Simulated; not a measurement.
# O2, r2SCAN: a self-consistent calculation at fixed positions

Program: an electronic-structure code (development build), plane waves with its own PAW datasets. The cell is a crystal's, with a point defect. It was generated, and needn't be a real material.

## Input

Lengths are in Å, energies in eV and positions fractional. Keys for the starting density, mixing and convergence are left out.

```yaml
crystal:
  lattice:
    - [0.010209, 2.790686, 2.806797]
    - [2.783197, 0.026427, 2.790579]
    - [2.76749, 2.75876, 0.042135]
  atoms:
    - { symbol: O, position: [0.25681, 0.281651, 0.275884] }
    - { symbol: O, position: [0.794672, 0.828582, 0.740652] }
kpoints:
  mp_grid: { grid: [6, 6, 6], shift: [0.0, 0.5, 0.5] }
magnetization:
  spin_polarized: false
scf:
  occupations: { method: fermi_dirac }
  lower_state_search: "off"
hamiltonian:
  pseudopotentials: { kind: paw }
  xc: r2scan
basis:
  ecutwfc: 500
```

## Result

- Free energy: -1123.7326 eV per cell, -561.8663 eV per atom (its zero depends on the PAW datasets)
- Energy extrapolated to zero smearing: -1123.6442 eV per cell
- Valence electrons: 12
- k-points at the start of the run: 108
- Spin: not polarised

Electrons near each atom are the smooth valence density's integral over a sphere (radii in Å: O 0.95). The spheres may overlap, only waves up to 11 Å⁻¹ are summed, and the values aren't ionic charges.

| Atom | Electrons |
|---|---|
| O 1 | 4.96 |
| O 2 | 4.96 |

Long-wave Fourier components of the smooth valence density, as its integral over the cell times exp(-iG·r), in electrons:

| h k l | d, Å | Re | Im |
|---|---|---|---|
| 1 1 1 | 3.228 | -1.15 | 0.72 |
| 1 0 0 | 3.213 | 1.03 | -0.17 |
| 0 1 0 | 3.188 | 1.20 | -0.43 |
| 0 0 1 | 3.164 | -0.96 | 0.05 |
| 1 1 0 | 2.777 | -6.63 | 3.69 |
| 0 1 1 | 2.770 | -7.17 | 3.02 |
| 1 0 1 | 2.761 | -7.58 | 1.65 |
| 2 1 1 | 1.979 | 3.98 | -3.51 |
| 1 2 1 | 1.970 | 3.22 | -4.11 |
| 1 -1 0 | 1.958 | 5.28 | 0.99 |
| 1 1 2 | 1.954 | 4.38 | -3.08 |
| 1 0 -1 | 1.952 | 5.24 | -0.58 |
| 0 1 -1 | 1.938 | 4.95 | -1.50 |
| 2 2 1 | 1.687 | 0.85 | -1.54 |

This state isn't known to be the ground state.
